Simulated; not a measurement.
# Cu2S4, CAM-B3LYP: a self-consistent calculation at fixed positions

Program: an electronic-structure code (development build), plane waves with its own PAW datasets. The cell is a known structure type with other elements put in, at an estimated volume. It was generated, and needn't be a real material.

## Input

Lengths are in Å, energies in eV and positions fractional. Keys for the starting density, mixing and convergence are left out.

```yaml
crystal:
  lattice:
    - [4.77678128, 0.0, 0.0]
    - [0.0, 5.90011202, 0.0]
    - [0.0, 0.0, 3.56946259]
  atoms:
    - { symbol: Cu, position: [0.0, 0.0, 0.0], spin: 1.0 }
    - { symbol: Cu, position: [0.5, 0.5, 0.5], spin: 1.0 }
    - { symbol: S, position: [0.184, 0.385, 0.0] }
    - { symbol: S, position: [0.816, 0.615, 0.0] }
    - { symbol: S, position: [0.684, 0.115, 0.5] }
    - { symbol: S, position: [0.316, 0.885, 0.5] }
kpoints:
  mp_grid: { grid: [2, 2, 3], shift: [0, 0, 0] }
magnetization:
  spin_polarized: true
scf:
  occupations: { method: gaussian, width: 0.1765 }
hamiltonian:
  pseudopotentials: { kind: paw }
  xc: cam_b3lyp
basis:
  ecutwfc: 420
```

## Result

The hybrid ran on the mesh above. Its free energy and density were then corrected to a 4×3×5 mesh, by adding the change that a BLYP run showed between the two meshes.

- Free energy: -16893.9194 eV per cell, -2815.6532 eV per atom (its zero depends on the PAW datasets)
- Valence electrons: 62
- k-points at the start of the run: 8
- Spin: collinear
- Total spin moment of the cell: about 0.2 μB

Electrons near each atom are the smooth valence density's integral over a sphere (radii in Å: Cu 1.40, S 1.32). The spheres may overlap, only waves up to 11 Å⁻¹ are summed, and the values aren't ionic charges. The spin moments are the program's own, from other spheres that don't overlap.

| Atom | Electrons | Spin moment, μB |
|---|---|---|
| Cu 1 | 18.71 | 0.04 |
| Cu 2 | 18.71 | 0.04 |
| S 3 | 5.31 | 0.02 |
| S 4 | 5.31 | 0.02 |
| S 5 | 5.31 | 0.02 |
| S 6 | 5.31 | 0.02 |

Long-wave Fourier components of the smooth valence density, as its integral over the cell times exp(-iG·r), in electrons:

| h k l | d, Å | Re | Im |
|---|---|---|---|
| 1 1 0 | 3.713 | 27.5 | 0.00 |
| 1 -1 0 | 3.713 | 27.5 | 0.00 |
| 0 1 1 | 3.054 | 21.6 | 0.00 |
| 0 1 -1 | 3.054 | 21.6 | 0.00 |
| 0 2 0 | 2.950 | 30.2 | 0.00 |
| 1 0 1 | 2.859 | 32.3 | 0.00 |
| 1 0 -1 | 2.859 | 32.3 | 0.00 |
| 1 1 1 | 2.573 | -4.43 | 0.00 |
| 1 1 -1 | 2.573 | -4.43 | 0.00 |
| 1 -1 1 | 2.573 | 4.43 | 0.00 |
| 1 -1 -1 | 2.573 | 4.43 | 0.00 |
| 1 2 0 | 2.510 | 6.58 | 0.00 |
| 1 -2 0 | 2.510 | -6.58 | 0.00 |
| 2 0 0 | 2.388 | 21.4 | 0.00 |

This state isn't known to be the ground state.
